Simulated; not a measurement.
# Cs3Se2O8H, r2SCAN: a self-consistent calculation at fixed positions

Program: an electronic-structure code (development build), plane waves with its own PAW datasets. The cell is strained, with displaced atoms. It was generated, and needn't be a real material.

## Input

Lengths are in Å, energies in eV and positions fractional. Keys for the starting density, mixing and convergence are left out.

```yaml
crystal:
  lattice:
    - [5.449032, 3.148853, -0.078691]
    - [5.445386, -3.142635, -0.009233]
    - [3.284485, 0.086732, -7.739402]
  atoms:
    - { symbol: Cs, position: [0.991819, 0.002226, 0.006106] }
    - { symbol: Cs, position: [0.201463, 0.196041, 0.386744] }
    - { symbol: Cs, position: [0.796415, 0.797174, 0.613832] }
    - { symbol: Se, position: [0.430766, 0.426409, 0.766328] }
    - { symbol: Se, position: [0.580084, 0.556308, 0.24226] }
    - { symbol: O, position: [0.710106, 0.270398, 0.312047] }
    - { symbol: O, position: [0.720672, 0.308886, 0.685769] }
    - { symbol: O, position: [0.316579, 0.722971, 0.693236] }
    - { symbol: O, position: [0.27289, 0.698639, 0.310175] }
    - { symbol: O, position: [0.388413, 0.386481, 0.98067] }
    - { symbol: O, position: [0.602457, 0.611436, 0.025036] }
    - { symbol: O, position: [0.269029, 0.300851, 0.737919] }
    - { symbol: O, position: [0.708847, 0.706298, 0.268697] }
    - { symbol: H, position: [0.513246, 0.504289, 0.995952] }
kpoints:
  mp_grid: { grid: [4, 4, 3], shift: [0.0, 0.5, 0.0] }
magnetization:
  spin_polarized: false
scf:
  occupations: { method: fermi_dirac, width: 0.0143 }
  lower_state_search: "off"
hamiltonian:
  pseudopotentials: { kind: paw }
  xc: r2scan
basis:
  ecutwfc: 500
```

## Result

- Free energy: -32576.6380 eV per cell, -2326.9027 eV per atom (its zero depends on the PAW datasets)
- Energy extrapolated to zero smearing: -32576.6380 eV per cell
- Valence electrons: 108
- k-points at the start of the run: 24
- Spin: not polarised

Electrons near each atom are the smooth valence density's integral over a sphere (radii in Å: Cs 1.40, Se 1.40, O 0.95, H 0.66). The spheres may overlap, only waves up to 11 Å⁻¹ are summed, and the values aren't ionic charges.

| Atom | Electrons |
|---|---|
| Cs 1 | 6.70 |
| Cs 2 | 6.69 |
| Cs 3 | 6.69 |
| Se 4 | 18.61 |
| Se 5 | 18.61 |
| O 6 | 5.93 |
| O 7 | 5.92 |
| O 8 | 5.86 |
| O 9 | 5.81 |
| O 10 | 5.82 |
| O 11 | 5.84 |
| O 12 | 5.74 |
| O 13 | 5.82 |
| H 14 | 0.72 |

Long-wave Fourier components of the smooth valence density, as its integral over the cell times exp(-iG·r), in electrons:

| h k l | d, Å | Re | Im |
|---|---|---|---|
| 0 0 1 | 7.711 | 0.95 | -0.42 |
| 0 1 0 | 5.342 | -32.7 | -1.21 |
| 1 0 0 | 5.305 | -31.3 | 0.98 |
| 1 1 1 | 5.256 | -17.7 | 0.22 |
| 1 1 0 | 4.997 | 28.0 | -0.87 |
| 1 0 1 | 4.932 | 10.4 | -1.52 |
| 0 1 1 | 4.854 | 8.83 | -0.84 |
| 0 1 -1 | 4.040 | -19.5 | -0.26 |
| 1 0 -1 | 3.966 | -21.3 | -0.10 |
| 1 1 2 | 3.893 | -16.8 | 1.19 |
| 0 0 2 | 3.856 | -32.3 | 1.06 |
| 1 1 -1 | 3.591 | 29.5 | 2.22 |
| 1 0 2 | 3.529 | 31.3 | -1.07 |
| 0 1 2 | 3.461 | 32.0 | -0.29 |

This state isn't known to be the ground state.
